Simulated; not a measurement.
# I2Cd4As6, PBE: a self-consistent calculation at fixed positions

Program: an electronic-structure code (development build), plane waves with its own PAW datasets. The cell is a slab in vacuum. It was generated, and needn't be a real material.

## Input

Lengths are in Å, energies in eV and positions fractional. Keys for the starting density, mixing and convergence are left out.

```yaml
crystal:
  lattice:
    - [6.691077, 0.0, 0.0]
    - [1.177509, -7.783487, 0.0]
    - [0.0, 0.0, 13.915215]
  atoms:
    - { symbol: I, position: [0.550703, 0.021445, 0.213661] }
    - { symbol: I, position: [0.823205, 0.491691, 0.108883] }
    - { symbol: Cd, position: [0.086646, 0.056678, 0.217613] }
    - { symbol: Cd, position: [0.740644, 0.601397, 0.349076] }
    - { symbol: Cd, position: [0.507547, 0.052015, 0.439299] }
    - { symbol: Cd, position: [0.314192, 0.457416, 0.109391] }
    - { symbol: As, position: [0.067789, 0.768431, 0.315494] }
    - { symbol: As, position: [0.97073, 0.288378, 0.359296] }
    - { symbol: As, position: [0.031186, 0.969031, 0.024621] }
    - { symbol: As, position: [0.344899, 0.567133, 0.306837] }
    - { symbol: As, position: [0.295088, 0.352333, 0.429019] }
    - { symbol: As, position: [0.303808, 0.756816, 0.008003] }
kpoints:
  mp_grid: { grid: [3, 3, 1], shift: [0.5, 0.5, 0.0] }
magnetization:
  spin_polarized: false
scf:
  occupations: { method: fermi_dirac }
  lower_state_search: "off"
hamiltonian:
  pseudopotentials: { kind: paw }
  xc: pbe
basis:
  ecutwfc: 420
```

## Result

- Free energy: -77177.0157 eV per cell, -6431.4180 eV per atom (its zero depends on the PAW datasets)
- Energy extrapolated to zero smearing: -77176.9043 eV per cell
- Valence electrons: 204
- k-points at the start of the run: 5
- Spin: not polarised

Electrons near each atom are the smooth valence density's integral over a sphere (radii in Å: I 1.40, Cd 1.40, As 1.40). The spheres may overlap, only waves up to 11 Å⁻¹ are summed, and the values aren't ionic charges.

| Atom | Electrons |
|---|---|
| I 1 | 15.05 |
| I 2 | 15.03 |
| Cd 3 | 18.65 |
| Cd 4 | 18.63 |
| Cd 5 | 18.60 |
| Cd 6 | 18.55 |
| As 7 | 14.03 |
| As 8 | 13.86 |
| As 9 | 13.82 |
| As 10 | 14.11 |
| As 11 | 13.97 |
| As 12 | 13.84 |

Long-wave Fourier components of the smooth valence density, as its integral over the cell times exp(-iG·r), in electrons:

| h k l | d, Å | Re | Im |
|---|---|---|---|
| 0 0 1 | 13.915 | 1.75 | -129 |
| 0 1 0 | 7.784 | -6.52 | 2.29 |
| 0 0 2 | 6.958 | -3.65 | 20.8 |
| 0 1 1 | 6.793 | -0.26 | 29.2 |
| 0 1 -1 | 6.793 | 2.43 | 11.3 |
| 1 0 0 | 6.616 | 4.95 | -31.7 |
| 1 0 1 | 5.975 | 6.05 | -21.3 |
| 1 0 -1 | 5.975 | 29.7 | -5.24 |
| 1 1 0 | 5.460 | 3.33 | -1.04 |
| 0 1 2 | 5.187 | -5.69 | -6.41 |
| 0 1 -2 | 5.187 | 3.69 | 1.16 |
| 1 1 1 | 5.083 | 39.0 | -5.91 |
| 1 1 -1 | 5.083 | 45.5 | -10.7 |
| 1 0 2 | 4.794 | -18.1 | -14.0 |

This state isn't known to be the ground state.
